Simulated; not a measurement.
# Ru2Ge2Nd, a composed functional: a self-consistent calculation at fixed positions

Program: an electronic-structure code (development build), plane waves with its own PAW datasets. The cell is disordered. It was generated, and needn't be a real material.

## Input

Lengths are in Å, energies in eV and positions fractional. Keys for the starting density, mixing and convergence are left out.

```yaml
crystal:
  lattice:
    - [4.809074, -0.501743, -0.291291]
    - [0.374401, 4.70682, -1.31116]
    - [-0.080168, 0.760615, 4.342076]
  atoms:
    - { symbol: Ru, position: [0.942501, 0.110219, 0.882975] }
    - { symbol: Ru, position: [0.704051, 0.885722, 0.333558] }
    - { symbol: Ge, position: [0.560356, 0.454292, 0.980789] }
    - { symbol: Ge, position: [0.432131, 0.960898, 0.803199] }
    - { symbol: Nd, position: [0.172882, 0.481621, 0.445474] }
kpoints:
  mp_grid: { grid: [4, 4, 4], shift: [0.5, 0.5, 0.0] }
magnetization:
  spin_polarized: false
scf:
  occupations: { method: gaussian, width: 0.0242 }
  lower_state_search: "off"
hamiltonian:
  pseudopotentials: { kind: paw }
  xc: { exchange: rpw86, correlation: lda }
basis:
  ecutwfc: 420
```

## Result

- Free energy: -28122.6612 eV per cell, -5624.5322 eV per atom (its zero depends on the PAW datasets)
- Energy extrapolated to zero smearing: -28122.6581 eV per cell
- Valence electrons: 74
- k-points at the start of the run: 32
- Spin: not polarised

Electrons near each atom are the smooth valence density's integral over a sphere (radii in Å: Ru 1.40, Ge 1.40, Nd 1.40). The spheres may overlap, only waves up to 11 Å⁻¹ are summed, and the values aren't ionic charges.

| Atom | Electrons |
|---|---|
| Ru 1 | 15.21 |
| Ru 2 | 15.14 |
| Ge 3 | 13.18 |
| Ge 4 | 13.29 |
| Nd 5 | 11.58 |

Long-wave Fourier components of the smooth valence density, as the integral over the cell of the density times exp(-iG·r), in electrons:

| h k l | d, Å | Re | Im |
|---|---|---|---|
| 0 1 0 | 4.875 | 10.0 | -1.36 |
| 1 0 0 | 4.821 | -8.70 | 7.72 |
| 0 0 1 | 4.367 | 9.34 | 6.67 |
| 1 -1 0 | 3.458 | 5.12 | 18.3 |
| 0 1 -1 | 3.428 | -5.93 | -19.5 |
| 1 0 -1 | 3.404 | -14.7 | 8.20 |
| 1 1 0 | 3.399 | -0.93 | 0.98 |
| 0 1 1 | 3.102 | 9.90 | -0.54 |
| 1 0 1 | 3.092 | 0.70 | 3.86 |
| 1 1 -1 | 2.882 | 7.01 | -20.5 |
| 1 -1 1 | 2.714 | 13.3 | -16.7 |
| 1 -1 -1 | 2.708 | 1.72 | -2.30 |
| 1 1 1 | 2.519 | 30.3 | -3.95 |
| 0 2 0 | 2.438 | 21.9 | 9.89 |

This state isn't known to be the ground state. Spin polarisation was switched off, and a magnetic state may lie much lower.
